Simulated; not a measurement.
# Sn4Cu4Gd3, PBE: a self-consistent calculation at fixed positions

Program: an electronic-structure code (development build), plane waves with its own PAW datasets. The cell is strained, with displaced atoms. It was generated, and needn't be a real material.

## Input

Lengths are in Å, energies in eV and positions fractional. Keys for the starting density, mixing and convergence are left out.

```yaml
crystal:
  lattice:
    - [0.007573, 0.004143, 4.448504]
    - [0.020041, -6.896529, -0.006433]
    - [7.288592, 3.424933, -2.208564]
  atoms:
    - { symbol: Sn, position: [0.484487, 0.813659, 0.990687] }
    - { symbol: Sn, position: [0.510524, 0.193205, 0.985674] }
    - { symbol: Cu, position: [0.330017, 0.140495, 0.670736] }
    - { symbol: Cu, position: [0.695055, 0.87352, 0.357049] }
    - { symbol: Cu, position: [0.377879, 0.528339, 0.673338] }
    - { symbol: Cu, position: [0.703419, 0.502532, 0.360738] }
    - { symbol: Gd, position: [0.021637, 0.500056, 0.023031] }
    - { symbol: Gd, position: [0.140653, 0.103959, 0.252546] }
    - { symbol: Gd, position: [0.892215, 0.860598, 0.744818] }
    - { symbol: Sn, position: [0.243161, 0.729621, 0.425388] }
    - { symbol: Sn, position: [0.844672, 0.295919, 0.586841] }
kpoints:
  mp_grid: { grid: [4, 3, 3], shift: [0.5, 0.5, 0.0] }
magnetization:
  spin_polarized: false
scf:
  occupations: { method: fermi_dirac }
  lower_state_search: "off"
hamiltonian:
  pseudopotentials: { kind: paw }
  xc: pbe
basis:
  ecutwfc: 420
```

## Result

- Free energy: -78577.3769 eV per cell, -7143.3979 eV per atom (its zero depends on the PAW datasets)
- Energy extrapolated to zero smearing: -78576.0680 eV per cell
- Valence electrons: 186
- k-points at the start of the run: 18
- Spin: not polarised

Electrons near each atom are the smooth valence density's integral over a sphere (radii in Å: Sn 1.40, Cu 1.40, Gd 1.40). The spheres may overlap, only waves up to 11 Å⁻¹ are summed, and the values aren't ionic charges.

| Atom | Electrons |
|---|---|
| Sn 1 | 12.58 |
| Sn 2 | 12.58 |
| Cu 3 | 18.71 |
| Cu 4 | 18.63 |
| Cu 5 | 18.61 |
| Cu 6 | 18.52 |
| Gd 7 | 15.90 |
| Gd 8 | 15.84 |
| Gd 9 | 15.94 |
| Sn 10 | 12.52 |
| Sn 11 | 12.44 |

Long-wave Fourier components of the smooth valence density, as the integral over the cell of the density times exp(-iG·r), in electrons:

| h k l | d, Å | Re | Im |
|---|---|---|---|
| 0 0 1 | 7.302 | -21.5 | 4.28 |
| 0 1 0 | 6.250 | -0.79 | 5.10 |
| 0 1 -1 | 6.222 | -6.13 | -1.91 |
| 1 0 0 | 4.260 | -12.6 | -0.46 |
| 1 0 -1 | 4.251 | -16.7 | 0.26 |
| 0 1 1 | 3.988 | 13.4 | -5.74 |
| 0 1 -2 | 3.966 | 13.1 | -3.79 |
| 1 -1 0 | 3.741 | 11.4 | -2.90 |
| 1 1 -1 | 3.735 | 7.97 | 3.40 |
| 0 0 2 | 3.651 | -7.75 | 2.88 |
| 0 2 -1 | 3.448 | -5.67 | 7.94 |
| 1 1 0 | 3.333 | -13.4 | -6.44 |
| 1 -1 -1 | 3.330 | -18.5 | -4.74 |
| 1 -1 1 | 3.329 | -18.2 | 5.07 |

This state isn't known to be the ground state. Spin polarisation was switched off, and a magnetic state may lie much lower.
